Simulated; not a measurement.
# TbBi2ClS4, PBEsol: a self-consistent calculation at fixed positions

Program: an electronic-structure code (development build), plane waves with its own PAW datasets. The cell is a known structure type with other elements put in, then strained and with its atoms displaced. It was generated, and needn't be a real material.

## Input

Lengths are in Å, energies in eV and positions fractional. Keys for the starting density, mixing and convergence are left out.

```yaml
crystal:
  lattice:
    - [4.347837, 0.039844, -0.020099]
    - [0.039844, 4.309633, -0.023515]
    - [-0.046376, -0.054258, 10.025395]
  atoms:
    - { symbol: Tb, position: [0.006254, 0.034474, 0.004529] }
    - { symbol: Bi, position: [0.471564, 0.508438, 0.710331] }
    - { symbol: Bi, position: [0.494646, 0.498389, 0.278536] }
    - { symbol: Cl, position: [0.987592, 0.965248, 0.498963] }
    - { symbol: S, position: [0.499301, 0.989318, 0.834296] }
    - { symbol: S, position: [0.981974, 0.529463, 0.863618] }
    - { symbol: S, position: [0.492276, 0.99351, 0.153025] }
    - { symbol: S, position: [0.982031, 0.480639, 0.163817] }
kpoints:
  mp_grid: { grid: [4, 4, 2], shift: [0.0, 0.5, 0.0] }
magnetization:
  spin_polarized: true
  magnetic_field: -134.91
scf:
  occupations: { method: fermi_dirac }
hamiltonian:
  pseudopotentials: { kind: paw }
  xc: pbesol
basis:
  ecutwfc: 420
```

## Result

- Free energy: -38926.4982 eV per cell, -4865.8123 eV per atom (its zero depends on the PAW datasets)
- Energy extrapolated to zero smearing: -38926.3930 eV per cell
- Valence electrons: 80
- k-points at the start of the run: 16
- Spin: collinear
- Total spin moment of the cell: about -6.2 μB

Electrons near each atom are the smooth valence density's integral over a sphere (radii in Å: Tb 1.40, Bi 1.40, Cl 1.28, S 1.32). The spheres may overlap, only waves up to 11 Å⁻¹ are summed, and the values aren't ionic charges. The spin moments are the program's own, from other spheres that don't overlap.

| Atom | Electrons | Spin moment, μB |
|---|---|---|
| Tb 1 | 17.04 | -5.90 |
| Bi 2 | 12.80 | 0.00 |
| Bi 3 | 12.93 | 0.00 |
| Cl 4 | 6.09 | 0.00 |
| S 5 | 5.55 | -0.04 |
| S 6 | 5.52 | -0.04 |
| S 7 | 5.61 | -0.03 |
| S 8 | 5.65 | -0.04 |

Long-wave Fourier components of the smooth valence density, as its integral over the cell times exp(-iG·r), in electrons:

| h k l | d, Å | Re | Im |
|---|---|---|---|
| 0 0 1 | 10.025 | 17.9 | -1.08 |
| 0 0 2 | 5.012 | -6.33 | -2.04 |
| 1 0 0 | 4.347 | -1.31 | -1.70 |
| 0 1 0 | 4.309 | -1.75 | -0.86 |
| 1 0 -1 | 4.002 | 12.4 | 0.66 |
| 1 0 1 | 3.975 | 14.9 | -0.72 |
| 0 1 -1 | 3.974 | 14.5 | -4.04 |
| 0 1 1 | 3.943 | 11.0 | -3.33 |
| 0 0 3 | 3.341 | 6.67 | 0.73 |
| 1 0 -2 | 3.299 | 33.3 | 0.40 |
| 0 1 -2 | 3.285 | 31.6 | -2.04 |
| 1 0 2 | 3.269 | 31.5 | 2.16 |
| 0 1 2 | 3.250 | 29.6 | -2.19 |
| 1 1 0 | 3.089 | 19.9 | -1.48 |

This state isn't known to be the ground state. An open f shell has many self-consistent states, and a run often ends in a higher one.
